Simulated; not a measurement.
# Ca, r2SCAN: a self-consistent calculation at fixed positions

Program: an electronic-structure code (development build), plane waves with its own PAW datasets. The cell is a known structure type with other elements put in, at an estimated volume. It was generated, and needn't be a real material.

## Input

Lengths are in Å, energies in eV and positions fractional. Keys for the starting density, mixing and convergence are left out.

```yaml
crystal:
  lattice:
    - [0.0, 2.852822, 2.852822]
    - [2.852822, 0.0, 2.852822]
    - [2.852822, 2.852822, 0.0]
  atoms:
    - { symbol: Ca, position: [0.0, 0.0, 0.0] }
kpoints:
  mp_grid: { grid: [6, 6, 6], shift: [0.0, 0.0, 0.0] }
magnetization:
  spin_polarized: false
scf:
  occupations: { method: methfessel_paxton, width: 0.0218 }
  lower_state_search: "off"
hamiltonian:
  pseudopotentials: { kind: paw }
  xc: r2scan
basis:
  ecutwfc: 500
```

## Result

- Free energy: -1821.6327 eV per cell, -1821.6327 eV per atom (its zero depends on the PAW datasets)
- Energy extrapolated to zero smearing: -1821.6328 eV per cell
- Valence electrons: 10
- k-points at the start of the run: 16
- Spin: not polarised

Electrons near each atom are the smooth valence density's integral over a sphere (radii in Å: Ca 1.40). The spheres may overlap, only waves up to 11 Å⁻¹ are summed, and the values aren't ionic charges.

| Atom | Electrons |
|---|---|
| Ca 1 | 8.27 |

Long-wave Fourier components of the smooth valence density, as its integral over the cell times exp(-iG·r), in electrons:

| h k l | d, Å | Re | Im |
|---|---|---|---|
| 0 0 1 | 3.294 | 5.87 | 0.00 |
| 0 1 0 | 3.294 | 5.87 | 0.00 |
| 1 0 0 | 3.294 | 5.87 | 0.00 |
| 1 1 1 | 3.294 | 5.87 | 0.00 |
| 0 1 1 | 2.853 | 5.37 | 0.00 |
| 1 0 1 | 2.853 | 5.37 | 0.00 |
| 1 1 0 | 2.853 | 5.37 | 0.00 |
| 1 2 1 | 2.017 | 3.68 | 0.00 |
| 2 1 1 | 2.017 | 3.68 | 0.00 |
| 0 1 -1 | 2.017 | 3.68 | 0.00 |
| 1 0 -1 | 2.017 | 3.68 | 0.00 |
| 1 1 2 | 2.017 | 3.68 | 0.00 |
| 1 -1 0 | 2.017 | 3.68 | 0.00 |
| 0 1 2 | 1.720 | 2.78 | 0.00 |

This state isn't known to be the ground state.
